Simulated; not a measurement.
# As2Ir2Li2, PBE0: a self-consistent calculation at fixed positions

Program: an electronic-structure code (development build), plane waves with its own PAW datasets. The cell is a known structure type with other elements put in, then strained and with its atoms displaced. It was generated, and needn't be a real material.

## Input

Lengths are in Å, energies in eV and positions fractional. Keys for the starting density, mixing and convergence are left out.

```yaml
crystal:
  lattice:
    - [3.891406, -0.014945, -0.004509]
    - [-0.014945, 3.912489, 0.007913]
    - [-0.007558, 0.013262, 6.522844]
  atoms:
    - { symbol: As, position: [0.207375, 0.171733, 0.236242] }
    - { symbol: As, position: [0.851348, 0.756739, 0.754446] }
    - { symbol: Ir, position: [0.79775, 0.211885, 0.982687], spin: 1.0 }
    - { symbol: Ir, position: [0.219743, 0.790387, 0.037797], spin: 1.0 }
    - { symbol: Li, position: [0.289558, 0.243539, 0.671418] }
    - { symbol: Li, position: [0.795707, 0.75624, 0.355699] }
kpoints:
  mp_grid: { grid: [5, 5, 3], shift: [0, 0, 0] }
magnetization:
  spin_polarized: true
scf:
  occupations: { method: fermi_dirac, width: 0.0148 }
hamiltonian:
  pseudopotentials: { kind: paw }
  xc: pbe0
basis:
  ecutwfc: 420
```

## Result

- Free energy: -33991.4628 eV per cell, -5665.2438 eV per atom (its zero depends on the PAW datasets)
- Energy extrapolated to zero smearing: -33991.4628 eV per cell
- Valence electrons: 70
- k-points at the start of the run: 38
- Spin: collinear, with every site's spin moment under 0.01 μB

Electrons near each atom are the smooth valence density's integral over a sphere (radii in Å: As 1.40, Ir 1.40, Li 1.40). The spheres may overlap, only waves up to 11 Å⁻¹ are summed, and the values aren't ionic charges.

| Atom | Electrons |
|---|---|
| As 1 | 15.26 |
| As 2 | 14.48 |
| Ir 3 | 16.43 |
| Ir 4 | 16.82 |
| Li 5 | 2.74 |
| Li 6 | 2.82 |

Long-wave Fourier components of the smooth valence density, as its integral over the cell times exp(-iG·r), in electrons:

| h k l | d, Å | Re | Im |
|---|---|---|---|
| 0 0 1 | 6.523 | 28.4 | -1.61 |
| 0 1 0 | 3.912 | 12.2 | 1.36 |
| 1 0 0 | 3.891 | 16.1 | -2.24 |
| 0 1 1 | 3.361 | -7.42 | -6.04 |
| 0 1 -1 | 3.349 | 18.9 | 3.87 |
| 1 0 -1 | 3.345 | 25.0 | -3.47 |
| 1 0 1 | 3.338 | -13.9 | 1.56 |
| 0 0 2 | 3.261 | -2.59 | -3.62 |
| 1 -1 0 | 2.770 | 4.45 | -7.65 |
| 1 1 0 | 2.748 | 0.59 | -0.83 |
| 1 -1 -1 | 2.554 | -16.9 | 1.06 |
| 1 -1 1 | 2.545 | -13.3 | 0.76 |
| 1 1 1 | 2.534 | 5.53 | -3.69 |
| 1 1 -1 | 2.532 | 28.7 | -0.17 |

This state isn't known to be the ground state.
